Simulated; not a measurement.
# Cu3VSe4, PBE with spin-orbit coupling: a self-consistent calculation at fixed positions

Program: an electronic-structure code (development build), plane waves with its own PAW datasets. The cell is strained, with displaced atoms. It was generated, and needn't be a real material.

## Input

Lengths are in Å, energies in eV and positions fractional. Keys for the starting density, mixing and convergence are left out.

```yaml
crystal:
  lattice:
    - [5.480249, -0.054355, 0.017152]
    - [-0.054355, 5.438835, 0.019635]
    - [0.017152, 0.019635, 5.487543]
  atoms:
    - { symbol: Cu, position: [0.990611, 0.492066, 0.490853], spin: 1, spin_axis: [0.00313, 0.00358, 0.99999] }
    - { symbol: Cu, position: [0.518686, 0.021819, 0.511432], spin: 1, spin_axis: [0.00313, 0.00358, 0.99999] }
    - { symbol: Cu, position: [0.480236, 0.450339, 0.982355], spin: 1, spin_axis: [0.00313, 0.00358, 0.99999] }
    - { symbol: V, position: [0.538388, 0.504782, 0.488077], spin: 2, spin_axis: [0.00313, 0.00358, 0.99999] }
    - { symbol: Se, position: [0.250969, 0.222059, 0.263016] }
    - { symbol: Se, position: [0.274868, 0.748377, 0.714925] }
    - { symbol: Se, position: [0.758736, 0.722098, 0.249628] }
    - { symbol: Se, position: [0.80655, 0.302603, 0.77683] }
kpoints:
  mp_grid: { grid: [4, 4, 4], shift: [0.5, 0.5, 0.5] }
magnetization:
  noncollinear: true
  spin_orbit: true
scf:
  occupations: { method: fermi_dirac, width: 0.0769 }
hamiltonian:
  pseudopotentials: { kind: paw_fr }
  xc: pbe
basis:
  ecutwfc: 420
```

## Result

- Free energy: -44668.3317 eV per cell, -5583.5415 eV per atom (its zero depends on the PAW datasets)
- Energy extrapolated to zero smearing: -44668.3309 eV per cell
- Valence electrons: 134
- k-points at the start of the run: 64
- Spin: spinor wavefunctions, with every site's spin moment under 0.01 μB

Electrons near each atom are the smooth valence density's integral over a sphere (radii in Å: Cu 1.40, V 1.40, Se 1.40). The spheres may overlap, only waves up to 11 Å⁻¹ are summed, and the values aren't ionic charges.

| Atom | Electrons |
|---|---|
| Cu 1 | 19.25 |
| Cu 2 | 18.80 |
| Cu 3 | 18.81 |
| V 4 | 12.77 |
| Se 5 | 15.20 |
| Se 6 | 15.25 |
| Se 7 | 15.40 |
| Se 8 | 15.37 |

Long-wave Fourier components of the smooth valence density, as its integral over the cell times exp(-iG·r), in electrons:

| h k l | d, Å | Re | Im |
|---|---|---|---|
| 0 0 1 | 5.487 | -30.3 | 0.86 |
| 1 0 0 | 5.479 | -24.5 | 2.83 |
| 0 1 0 | 5.438 | -32.4 | -7.47 |
| 1 -1 0 | 3.899 | -7.12 | -8.27 |
| 1 0 1 | 3.890 | -4.49 | -2.75 |
| 0 1 1 | 3.877 | -5.94 | -8.89 |
| 1 0 -1 | 3.865 | -6.14 | -0.10 |
| 0 1 -1 | 3.849 | -6.28 | -2.86 |
| 1 1 0 | 3.822 | -10.2 | -6.85 |
| 1 -1 -1 | 3.179 | 42.1 | 42.5 |
| 1 -1 1 | 3.177 | 29.0 | -43.9 |
| 1 1 1 | 3.150 | 38.2 | 48.0 |
| 1 1 -1 | 3.122 | 29.9 | -36.2 |
| 0 0 2 | 2.744 | 9.68 | 4.46 |

This state isn't known to be the ground state.
